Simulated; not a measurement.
# Cs2Au2Zr2, a composed functional: a self-consistent calculation at fixed positions

Program: an electronic-structure code (development build), plane waves with its own PAW datasets. The cell is a known structure type with other elements put in, at an estimated volume, with no exact symmetry. It was generated, and needn't be a real material.

## Input

Lengths are in Å, energies in eV and positions fractional. Keys for the starting density, mixing and convergence are left out.

```yaml
crystal:
  lattice:
    - [6.02138229, 0.02366264, -0.05506825]
    - [0.02029488, 5.15670724, -0.02568747]
    - [-0.06358839, -0.03458478, 6.92216768]
  atoms:
    - { symbol: Cs, position: [0.240687, 0.49199, 0.707739] }
    - { symbol: Cs, position: [0.741588, 0.508086, 0.293598] }
    - { symbol: Au, position: [0.994677, 0.006314, 0.998829] }
    - { symbol: Au, position: [0.503466, 0.986031, 0.998162] }
    - { symbol: Zr, position: [0.249601, 0.997398, 0.294617] }
    - { symbol: Zr, position: [0.759384, 0.008567, 0.709137] }
kpoints:
  mp_grid: { grid: [3, 4, 3], shift: [0.0, 0.0, 0.0] }
magnetization:
  spin_polarized: false
scf:
  occupations: { method: methfessel_paxton, width: 0.1349 }
  lower_state_search: "off"
hamiltonian:
  pseudopotentials: { kind: paw }
  xc: { exchange: rpbe, correlation: lyp }
basis:
  ecutwfc: 420
```

## Result

- Free energy: -46022.8926 eV per cell, -7670.4821 eV per atom (its zero depends on the PAW datasets)
- Energy extrapolated to zero smearing: -46022.8895 eV per cell
- Valence electrons: 80
- k-points at the start of the run: 19
- Spin: not polarised

Electrons near each atom are the smooth valence density's integral over a sphere (radii in Å: Cs 1.40, Au 1.40, Zr 1.40). The spheres may overlap, only waves up to 11 Å⁻¹ are summed, and the values aren't ionic charges.

| Atom | Electrons |
|---|---|
| Cs 1 | 6.72 |
| Cs 2 | 6.72 |
| Au 3 | 18.07 |
| Au 4 | 18.00 |
| Zr 5 | 10.05 |
| Zr 6 | 10.12 |

Long-wave Fourier components of the smooth valence density, as its integral over the cell times exp(-iG·r), in electrons:

| h k l | d, Å | Re | Im |
|---|---|---|---|
| 0 0 1 | 6.921 | 25.5 | 0.41 |
| 1 0 0 | 6.021 | 0.64 | 0.91 |
| 0 1 0 | 5.156 | 38.2 | 0.44 |
| 1 0 -1 | 4.584 | 5.80 | 0.03 |
| 1 0 1 | 4.502 | -6.06 | 1.94 |
| 0 1 -1 | 4.155 | 26.6 | 0.45 |
| 0 1 1 | 4.115 | 28.4 | 1.08 |
| 1 1 0 | 3.931 | 0.54 | -1.10 |
| 1 -1 0 | 3.901 | 0.41 | 2.62 |
| 0 0 2 | 3.461 | 8.00 | 0.85 |
| 1 1 -1 | 3.447 | 20.2 | -0.91 |
| 1 -1 -1 | 3.405 | 20.1 | 2.86 |
| 1 -1 1 | 3.392 | -20.1 | 2.23 |
| 1 1 1 | 3.390 | -20.1 | -0.58 |

This state isn't known to be the ground state.
